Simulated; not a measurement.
# S4Fe2K2, r2SCAN +U: a self-consistent calculation at fixed positions

Program: an electronic-structure code (development build), plane waves with its own PAW datasets. The cell matches entry 1527168 of the Crystallography Open Database, at 1.031 times its volume per atom.

## Input

Lengths are in Å, energies in eV and positions fractional. Keys for the starting density, mixing and convergence are left out.

```yaml
crystal:
  lattice:
    - [3.56093043, 5.69748868, 0.0]
    - [3.56093043, -5.69748868, 0.0]
    - [2.08755379, 0.0, -5.03980251]
  atoms:
    - { symbol: S, position: [0.306, 0.084, 0.9] }
    - { symbol: S, position: [0.916, 0.694, 0.6] }
    - { symbol: S, position: [0.694, 0.916, 0.1] }
    - { symbol: S, position: [0.084, 0.306, 0.4] }
    - { symbol: Fe, position: [0.992, 0.008, 0.75] }
    - { symbol: Fe, position: [0.008, 0.992, 0.25] }
    - { symbol: K, position: [0.355, 0.645, 0.75] }
    - { symbol: K, position: [0.645, 0.355, 0.25] }
kpoints:
  mp_grid: { grid: [3, 3, 4], shift: [0.5, 0.5, 0.5] }
magnetization:
  spin_polarized: true
scf:
  occupations: { method: cold, width: 0.0497 }
hamiltonian:
  pseudopotentials: { kind: paw }
  xc: r2scan
  hubbard:
    projectors: all-electron-ortho-atomic
    sites: [{ species: Fe, l: d, u: 6.39, j: 0.8 }]
basis:
  ecutwfc: 500
```

## Result

- Free energy: -15682.8766 eV per cell, -1960.3596 eV per atom (its zero depends on the PAW datasets)
- Energy extrapolated to zero smearing: -15682.8766 eV per cell
- Valence electrons: 74
- k-points at the start of the run: 18 (the crystal's symmetry wasn't imposed)
- Spin: collinear
- Total spin moment of the cell: about 0.0 μB

Electrons near each atom are the smooth valence density's integral over a sphere (radii in Å: S 1.32, Fe 1.40, K 1.40). The spheres may overlap, only waves up to 11 Å⁻¹ are summed, and the values aren't ionic charges. The spin moments are the program's own, from other spheres that don't overlap.

| Atom | Electrons | Spin moment, μB |
|---|---|---|
| S 1 | 5.43 | 0.00 |
| S 2 | 5.43 | 0.00 |
| S 3 | 5.43 | 0.00 |
| S 4 | 5.43 | 0.00 |
| Fe 5 | 15.63 | 3.69 |
| Fe 6 | 15.63 | -3.69 |
| K 7 | 7.81 | 0.00 |
| K 8 | 7.81 | 0.00 |

Long-wave Fourier components of the smooth valence density, as its integral over the cell times exp(-iG·r), in electrons:

| h k l | d, Å | Re | Im |
|---|---|---|---|
| 0 1 0 | 5.698 | 24.4 | 0.00 |
| 1 0 0 | 5.698 | 24.4 | 0.00 |
| 1 -1 0 | 5.697 | 28.0 | 0.00 |
| 0 1 1 | 4.608 | -2.88 | 0.00 |
| 1 0 1 | 4.608 | 2.88 | 0.00 |
| 1 -1 1 | 3.775 | -5.62 | 0.00 |
| 1 -1 -1 | 3.775 | 5.62 | 0.00 |
| 1 1 0 | 3.290 | 25.1 | 0.00 |
| 1 -2 0 | 3.290 | 31.0 | 0.00 |
| 2 -1 0 | 3.290 | 31.0 | 0.00 |
| 0 1 -1 | 3.275 | 15.0 | 0.00 |
| 1 0 -1 | 3.275 | -15.0 | 0.00 |
| 1 -2 -1 | 3.033 | 4.66 | 0.00 |
| 2 -1 1 | 3.033 | -4.66 | 0.00 |

This state isn't known to be the ground state.
